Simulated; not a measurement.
# TbB2Co3, PBE: a self-consistent calculation at fixed positions

Program: an electronic-structure code (development build), plane waves with its own PAW datasets. The cell is strained, with displaced atoms. It was generated, and needn't be a real material.

## Input

Lengths are in Å, energies in eV and positions fractional. Keys for the starting density, mixing and convergence are left out.

```yaml
crystal:
  lattice:
    - [5.259261, 0.032059, 0.030763]
    - [-2.601866, 4.495262, -0.017778]
    - [0.018343, -0.00165, 3.072742]
  atoms:
    - { symbol: Tb, position: [0.004252, 0.007771, 0.990733] }
    - { symbol: B, position: [0.32517, 0.660925, 0.005508] }
    - { symbol: B, position: [0.674229, 0.336137, 0.007356] }
    - { symbol: Co, position: [0.505298, 0.010349, 0.496039] }
    - { symbol: Co, position: [0.501718, 0.519393, 0.506936] }
    - { symbol: Co, position: [0.000463, 0.512766, 0.497016] }
kpoints:
  mp_grid: { grid: [4, 4, 6], shift: [0.5, 0.0, 0.0] }
magnetization:
  spin_polarized: false
scf:
  occupations: { method: fermi_dirac }
  lower_state_search: "off"
hamiltonian:
  pseudopotentials: { kind: paw }
  xc: pbe
basis:
  ecutwfc: 420
```

## Result

- Free energy: -25631.1936 eV per cell, -4271.8656 eV per atom (its zero depends on the PAW datasets)
- Energy extrapolated to zero smearing: -25630.7476 eV per cell
- Valence electrons: 76
- k-points at the start of the run: 48
- Spin: not polarised

Electrons near each atom are the smooth valence density's integral over a sphere (radii in Å: Tb 1.40, B 1.15, Co 1.39). The spheres may overlap, only waves up to 11 Å⁻¹ are summed, and the values aren't ionic charges.

| Atom | Electrons |
|---|---|
| Tb 1 | 17.00 |
| B 2 | 2.84 |
| B 3 | 2.81 |
| Co 4 | 17.02 |
| Co 5 | 17.03 |
| Co 6 | 17.06 |

Long-wave Fourier components of the smooth valence density, as its integral over the cell times exp(-iG·r), in electrons:

| h k l | d, Å | Re | Im |
|---|---|---|---|
| 1 0 0 | 4.568 | -1.82 | 0.21 |
| 1 -1 0 | 4.519 | -2.14 | 0.38 |
| 0 1 0 | 4.511 | -2.01 | 1.27 |
| 0 0 1 | 3.073 | -23.6 | 0.56 |
| 2 -1 0 | 2.629 | 0.80 | -2.15 |
| 1 1 0 | 2.624 | 0.66 | -0.15 |
| 1 -2 0 | 2.597 | 0.82 | -1.34 |
| 1 0 1 | 2.561 | 20.7 | -0.55 |
| 1 -1 1 | 2.554 | 20.5 | 1.86 |
| 0 1 -1 | 2.541 | 20.4 | -2.13 |
| 1 0 -1 | 2.538 | 20.5 | -0.94 |
| 0 1 1 | 2.538 | 20.3 | -2.00 |
| 1 -1 -1 | 2.528 | 20.5 | -1.43 |
| 2 0 0 | 2.284 | 39.9 | -1.47 |

This state isn't known to be the ground state.
